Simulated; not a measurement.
# RhPd2, r2SCAN with spin-orbit coupling: a self-consistent calculation at fixed positions

Program: an electronic-structure code (development build), plane waves with its own PAW datasets. The cell is a known structure type with other elements put in, at an estimated volume. It was generated, and needn't be a real material.

## Input

Lengths are in Å, energies in eV and positions fractional. Keys for the starting density, mixing and convergence are left out.

```yaml
crystal:
  lattice:
    - [0.0, 3.678995, 0.0]
    - [3.678995, 0.0, 0.0]
    - [1.839498, 1.839498, -4.426459]
  atoms:
    - { symbol: Rh, position: [0.0, 0.0, 0.0] }
    - { symbol: Pd, position: [0.75, 0.25, 0.5] }
    - { symbol: Pd, position: [0.25, 0.75, 0.5] }
kpoints:
  mp_grid: { grid: [5, 5, 4], shift: [0.0, 0.0, 0.0] }
magnetization:
  noncollinear: true
  spin_orbit: true
scf:
  occupations: { method: methfessel_paxton, width: 0.0328 }
hamiltonian:
  pseudopotentials: { kind: paw_fr }
  xc: r2scan
basis:
  ecutwfc: 500
```

## Result

- Free energy: -20362.8436 eV per cell, -6787.6145 eV per atom (its zero depends on the PAW datasets)
- Energy extrapolated to zero smearing: -20362.8437 eV per cell
- Valence electrons: 53
- k-points at the start of the run: 33
- Spin: spinor wavefunctions, with every site's spin moment under 0.01 μB

Electrons near each atom are the smooth valence density's integral over a sphere (radii in Å: Rh 1.40, Pd 1.40). The spheres may overlap, only waves up to 11 Å⁻¹ are summed, and the values aren't ionic charges.

| Atom | Electrons |
|---|---|
| Rh 1 | 15.81 |
| Pd 2 | 17.25 |
| Pd 3 | 17.25 |

Long-wave Fourier components of the smooth valence density, as its integral over the cell times exp(-iG·r), in electrons:

| h k l | d, Å | Re | Im |
|---|---|---|---|
| 0 0 1 | 4.426 | -15.5 | 0.00 |
| 0 1 0 | 3.397 | 11.7 | 0.00 |
| 0 1 1 | 3.397 | 11.7 | 0.00 |
| 1 0 0 | 3.397 | 11.7 | 0.00 |
| 1 0 1 | 3.397 | 11.7 | 0.00 |
| 1 1 1 | 2.601 | -11.1 | 0.00 |
| 1 -1 0 | 2.601 | -11.1 | 0.00 |
| 0 1 2 | 2.302 | 8.07 | 0.00 |
| 0 1 -1 | 2.302 | 8.08 | 0.00 |
| 1 0 2 | 2.302 | 8.07 | 0.00 |
| 1 0 -1 | 2.302 | 8.08 | 0.00 |
| 1 1 0 | 2.243 | 25.2 | 0.00 |
| 1 1 2 | 2.243 | 25.2 | 0.00 |
| 1 -1 1 | 2.243 | 25.2 | 0.00 |

A later search on this cell and these settings reached a state 37 meV per atom lower, so the state above isn't the ground state.
